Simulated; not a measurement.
# Ca2Te2, PBEsol: a self-consistent calculation at fixed positions

Program: an electronic-structure code (development build), plane waves with its own PAW datasets. The cell is a known structure type with other elements put in, at an estimated volume. It was generated, and needn't be a real material.

## Input

Lengths are in Å, energies in eV and positions fractional. Keys for the starting density, mixing and convergence are left out.

```yaml
crystal:
  lattice:
    - [4.215228, 0.0, 0.0]
    - [-2.107614, 3.650499, 0.0]
    - [0.0, 0.0, 6.268488]
  atoms:
    - { symbol: Ca, position: [0.0, 0.0, 0.0] }
    - { symbol: Ca, position: [0.0, 0.0, 0.5] }
    - { symbol: Te, position: [0.33333, 0.66667, 0.25] }
    - { symbol: Te, position: [0.66666, 0.33333, 0.75] }
kpoints:
  mp_grid: { grid: [5, 5, 3], shift: [0.0, 0.0, 0.0] }
magnetization:
  spin_polarized: false
scf:
  occupations: { method: fermi_dirac }
  lower_state_search: "off"
hamiltonian:
  pseudopotentials: { kind: paw }
  xc: pbesol
basis:
  ecutwfc: 420
```

## Result

- Free energy: -17395.2053 eV per cell, -4348.8013 eV per atom (its zero depends on the PAW datasets)
- Energy extrapolated to zero smearing: -17395.2018 eV per cell
- Valence electrons: 52
- k-points at the start of the run: 10
- Spin: not polarised

Electrons near each atom are the smooth valence density's integral over a sphere (radii in Å: Ca 1.40, Te 1.40). The spheres may overlap, only waves up to 11 Å⁻¹ are summed, and the values aren't ionic charges.

| Atom | Electrons |
|---|---|
| Ca 1 | 8.77 |
| Ca 2 | 8.77 |
| Te 3 | 14.42 |
| Te 4 | 14.42 |

Long-wave Fourier components of the smooth valence density, as the integral over the cell of the density times exp(-iG·r), in electrons:

| h k l | d, Å | Re | Im |
|---|---|---|---|
| 1 0 0 | 3.651 | 2.03 | 0.00 |
| 1 -1 0 | 3.651 | 2.03 | 0.00 |
| 0 1 0 | 3.651 | 2.03 | 0.00 |
| 1 0 1 | 3.155 | -17.1 | 0.00 |
| 1 0 -1 | 3.155 | 17.1 | 0.00 |
| 1 -1 1 | 3.155 | 17.1 | 0.00 |
| 1 -1 -1 | 3.155 | -17.1 | 0.00 |
| 0 1 1 | 3.155 | 17.1 | 0.00 |
| 0 1 -1 | 3.155 | -17.1 | 0.00 |
| 0 0 2 | 3.134 | -7.96 | 0.00 |
| 1 0 2 | 2.378 | 16.4 | 0.00 |
| 1 0 -2 | 2.378 | 16.4 | 0.00 |
| 1 -1 2 | 2.378 | 16.4 | 0.00 |
| 1 -1 -2 | 2.378 | 16.4 | 0.00 |

This state isn't known to be the ground state.
